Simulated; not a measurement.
# K2F6CrNa, PBE: a self-consistent calculation at fixed positions

Program: an electronic-structure code (development build), plane waves with its own PAW datasets. The cell is a known structure type with other elements put in, at an estimated volume. It was generated, and needn't be a real material.

## Input

Lengths are in Å, energies in eV and positions fractional. Keys for the starting density, mixing and convergence are left out.

```yaml
crystal:
  lattice:
    - [0.0, 4.203643, 4.203643]
    - [4.203643, 0.0, 4.203643]
    - [4.203643, 4.203643, 0.0]
  atoms:
    - { symbol: K, position: [0.25, 0.25, 0.25] }
    - { symbol: K, position: [0.75, 0.75, 0.75] }
    - { symbol: F, position: [0.762, 0.238, 0.238] }
    - { symbol: F, position: [0.238, 0.762, 0.238] }
    - { symbol: F, position: [0.238, 0.762, 0.762] }
    - { symbol: F, position: [0.762, 0.238, 0.762] }
    - { symbol: F, position: [0.238, 0.238, 0.762] }
    - { symbol: F, position: [0.762, 0.762, 0.238] }
    - { symbol: Cr, position: [0.0, 0.0, 0.0] }
    - { symbol: Na, position: [0.5, 0.5, 0.5] }
kpoints:
  mp_grid: { grid: [4, 4, 4], shift: [0.0, 0.0, 0.0] }
magnetization:
  spin_polarized: true
  magnetic_field: -42.59
scf:
  occupations: { method: fermi_dirac }
hamiltonian:
  pseudopotentials: { kind: paw }
  xc: pbe
basis:
  ecutwfc: 420
```

## Result

- Free energy: -12801.3867 eV per cell, -1280.1387 eV per atom (its zero depends on the PAW datasets)
- Energy extrapolated to zero smearing: -12801.3867 eV per cell
- Valence electrons: 83
- k-points at the start of the run: 8
- Spin: collinear
- Total spin moment of the cell: about -3.0 μB

Electrons near each atom are the smooth valence density's integral over a sphere (radii in Å: K 1.40, F 0.96, Cr 1.40, Na 1.40). The spheres may overlap, only waves up to 11 Å⁻¹ are summed, and the values aren't ionic charges. The spin moments are the program's own, from other spheres that don't overlap.

| Atom | Electrons | Spin moment, μB |
|---|---|---|
| K 1 | 7.80 | 0.00 |
| K 2 | 7.80 | 0.00 |
| F 3 | 6.70 | -0.01 |
| F 4 | 6.70 | -0.01 |
| F 5 | 6.70 | -0.01 |
| F 6 | 6.70 | -0.01 |
| F 7 | 6.70 | -0.01 |
| F 8 | 6.70 | -0.01 |
| Cr 9 | 13.59 | -2.45 |
| Na 10 | 8.59 | 0.00 |

Long-wave Fourier components of the smooth valence density, as its integral over the cell times exp(-iG·r), in electrons:

| h k l | d, Å | Re | Im |
|---|---|---|---|
| 0 0 1 | 4.854 | 6.64 | 0.00 |
| 0 1 0 | 4.854 | 6.64 | 0.00 |
| 1 0 0 | 4.854 | 6.64 | 0.00 |
| 1 1 1 | 4.854 | 6.64 | 0.00 |
| 0 1 1 | 4.204 | 18.2 | 0.00 |
| 1 0 1 | 4.204 | 18.2 | 0.00 |
| 1 1 0 | 4.204 | 18.2 | 0.00 |
| 1 2 1 | 2.972 | 15.1 | 0.00 |
| 2 1 1 | 2.972 | 15.1 | 0.00 |
| 0 1 -1 | 2.972 | 15.1 | 0.00 |
| 1 0 -1 | 2.972 | 15.1 | 0.00 |
| 1 1 2 | 2.972 | 15.1 | 0.00 |
| 1 -1 0 | 2.972 | 15.1 | 0.00 |
| 0 1 2 | 2.535 | 1.29 | 0.00 |

This state isn't known to be the ground state.
